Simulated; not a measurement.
# Ge2Zn2S8Li4, LDA: a self-consistent calculation at fixed positions

Program: an electronic-structure code (development build), plane waves with its own PAW datasets. The cell is a slab in vacuum. It was generated, and needn't be a real material.

## Input

Lengths are in Å, energies in eV and positions fractional. Keys for the starting density, mixing and convergence are left out.

```yaml
crystal:
  lattice:
    - [9.365973, 0.0, 0.0]
    - [-0.178482, -8.014235, 0.0]
    - [0.0, 0.0, 22.13673089]
  atoms:
    - { symbol: Ge, position: [0.09485, 0.019512, 0.59341075] }
    - { symbol: Ge, position: [0.689244, 0.51025, 0.56528724] }
    - { symbol: Zn, position: [0.948841, 0.778925, 0.46393206] }
    - { symbol: Zn, position: [0.382216, 0.273153, 0.49314034] }
    - { symbol: S, position: [0.782525, 0.970787, 0.43928955] }
    - { symbol: S, position: [0.357708, 0.512181, 0.42427292] }
    - { symbol: S, position: [0.107571, 0.766344, 0.52878083] }
    - { symbol: S, position: [0.522146, 0.221984, 0.54536792] }
    - { symbol: S, position: [0.406558, 0.982773, 0.40658925] }
    - { symbol: S, position: [0.781476, 0.536216, 0.46670773] }
    - { symbol: S, position: [0.141926, 0.227446, 0.52293508] }
    - { symbol: S, position: [0.519606, 0.715564, 0.56917679] }
    - { symbol: Li, position: [0.964271, 0.32883, 0.44187471] }
    - { symbol: Li, position: [0.365153, 0.759877, 0.4774908] }
    - { symbol: Li, position: [0.678854, 0.983821, 0.54784603] }
    - { symbol: Li, position: [0.107213, 0.475533, 0.58539941] }
kpoints:
  mp_grid: { grid: [2, 3, 1], shift: [0.0, 0.5, 0.0] }
magnetization:
  spin_polarized: false
scf:
  occupations: { method: fermi_dirac }
hamiltonian:
  pseudopotentials: { kind: paw }
  xc: lda
basis:
  ecutwfc: 420
```

## Result

- Free energy: -22685.2162 eV per cell, -1417.8260 eV per atom (its zero depends on the PAW datasets)
- Energy extrapolated to zero smearing: -22684.9241 eV per cell
- Valence electrons: 112
- k-points at the start of the run: 4
- Spin: not polarised

Electrons near each atom are the smooth valence density's integral over a sphere (radii in Å: Ge 1.40, Zn 1.40, S 1.32, Li 1.40). The spheres may overlap, only waves up to 11 Å⁻¹ are summed, and the values aren't ionic charges.

| Atom | Electrons |
|---|---|
| Ge 1 | 12.59 |
| Ge 2 | 12.71 |
| Zn 3 | 11.51 |
| Zn 4 | 11.95 |
| S 5 | 5.05 |
| S 6 | 5.00 |
| S 7 | 5.39 |
| S 8 | 5.67 |
| S 9 | 4.85 |
| S 10 | 5.18 |
| S 11 | 5.31 |
| S 12 | 5.17 |
| Li 13 | 2.39 |
| Li 14 | 2.84 |
| Li 15 | 2.54 |
| Li 16 | 2.40 |

Long-wave Fourier components of the smooth valence density, as the integral over the cell of the density times exp(-iG·r), in electrons:

| h k l | d, Å | Re | Im |
|---|---|---|---|
| 0 0 1 | 22.137 | -103 | 7.35 |
| 0 0 2 | 11.068 | 78.8 | -12.3 |
| 1 0 0 | 9.364 | 0.52 | -2.67 |
| 1 0 1 | 8.624 | -0.41 | 4.85 |
| 1 0 -1 | 8.624 | -0.25 | -1.01 |
| 0 1 0 | 8.014 | 0.49 | 2.72 |
| 0 1 1 | 7.536 | 3.27 | -2.14 |
| 0 1 -1 | 7.536 | -1.51 | -2.24 |
| 0 0 3 | 7.379 | -47.2 | 13.4 |
| 1 0 2 | 7.149 | -0.04 | -3.70 |
| 1 0 -2 | 7.149 | -0.43 | 3.18 |
| 0 1 2 | 6.491 | -8.64 | 1.13 |
| 0 1 -2 | 6.491 | 0.32 | 0.34 |
| 1 -1 0 | 6.157 | 26.2 | -25.9 |

This state isn't known to be the ground state.
